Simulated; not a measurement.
# Ag2Mg2Sb2, r2SCAN: a self-consistent calculation at fixed positions

Program: an electronic-structure code (development build), plane waves with its own PAW datasets. The cell is a crystal's, with a point defect. It was generated, and needn't be a real material.

## Input

Lengths are in Å, energies in eV and positions fractional. Keys for the starting density, mixing and convergence are left out.

```yaml
crystal:
  lattice:
    - [-3.413362, -0.017274, 3.339072]
    - [3.371857, -0.075396, 3.297567]
    - [-0.058121, 6.387166, -0.09267]
  atoms:
    - { symbol: Ag, position: [0.006335, 0.503578, 0.255277] }
    - { symbol: Ag, position: [0.500904, 0.003567, 0.757709] }
    - { symbol: Mg, position: [0.005071, 0.001263, 0.501568] }
    - { symbol: Sb, position: [0.493214, 0.503304, 0.006387] }
    - { symbol: Sb, position: [0.002478, 0.997001, 0.001714] }
    - { symbol: Mg, position: [0.506027, 0.502718, 0.503485] }
kpoints:
  mp_grid: { grid: [4, 4, 3], shift: [0.0, 0.0, 0.5] }
magnetization:
  spin_polarized: false
scf:
  occupations: { method: fermi_dirac }
  lower_state_search: "off"
hamiltonian:
  pseudopotentials: { kind: paw }
  xc: r2scan
basis:
  ecutwfc: 500
```

## Result

- Free energy: -32059.0495 eV per cell, -5343.1749 eV per atom (its zero depends on the PAW datasets)
- Energy extrapolated to zero smearing: -32059.0198 eV per cell
- Valence electrons: 88
- k-points at the start of the run: 26
- Spin: not polarised

Electrons near each atom are the smooth valence density's integral over a sphere (radii in Å: Ag 1.40, Mg 1.40, Sb 1.40). The spheres may overlap, only waves up to 11 Å⁻¹ are summed, and the values aren't ionic charges.

| Atom | Electrons |
|---|---|
| Ag 1 | 18.19 |
| Ag 2 | 18.19 |
| Mg 3 | 8.82 |
| Sb 4 | 13.07 |
| Sb 5 | 13.07 |
| Mg 6 | 8.82 |

Long-wave Fourier components of the smooth valence density, as the integral over the cell of the density times exp(-iG·r), in electrons:

| h k l | d, Å | Re | Im |
|---|---|---|---|
| 0 0 1 | 6.385 | 8.32 | -0.39 |
| 1 0 0 | 4.774 | 0.00 | -1.18 |
| 0 1 0 | 4.713 | 0.00 | 0.56 |
| 0 1 -1 | 3.853 | 0.54 | -29.2 |
| 1 0 -1 | 3.838 | -0.50 | 28.4 |
| 1 0 1 | 3.809 | -1.86 | -29.5 |
| 0 1 1 | 3.734 | 1.84 | 29.3 |
| 1 -1 0 | 3.392 | 6.85 | -0.04 |
| 1 1 0 | 3.317 | 6.81 | 0.77 |
| 0 0 2 | 3.192 | 6.80 | 0.75 |
| 1 -1 1 | 3.018 | 4.03 | 0.33 |
| 1 1 -1 | 2.979 | 3.05 | 1.12 |
| 1 -1 -1 | 2.974 | 2.98 | 0.78 |
| 1 1 1 | 2.910 | 3.72 | 0.62 |

This state isn't known to be the ground state.
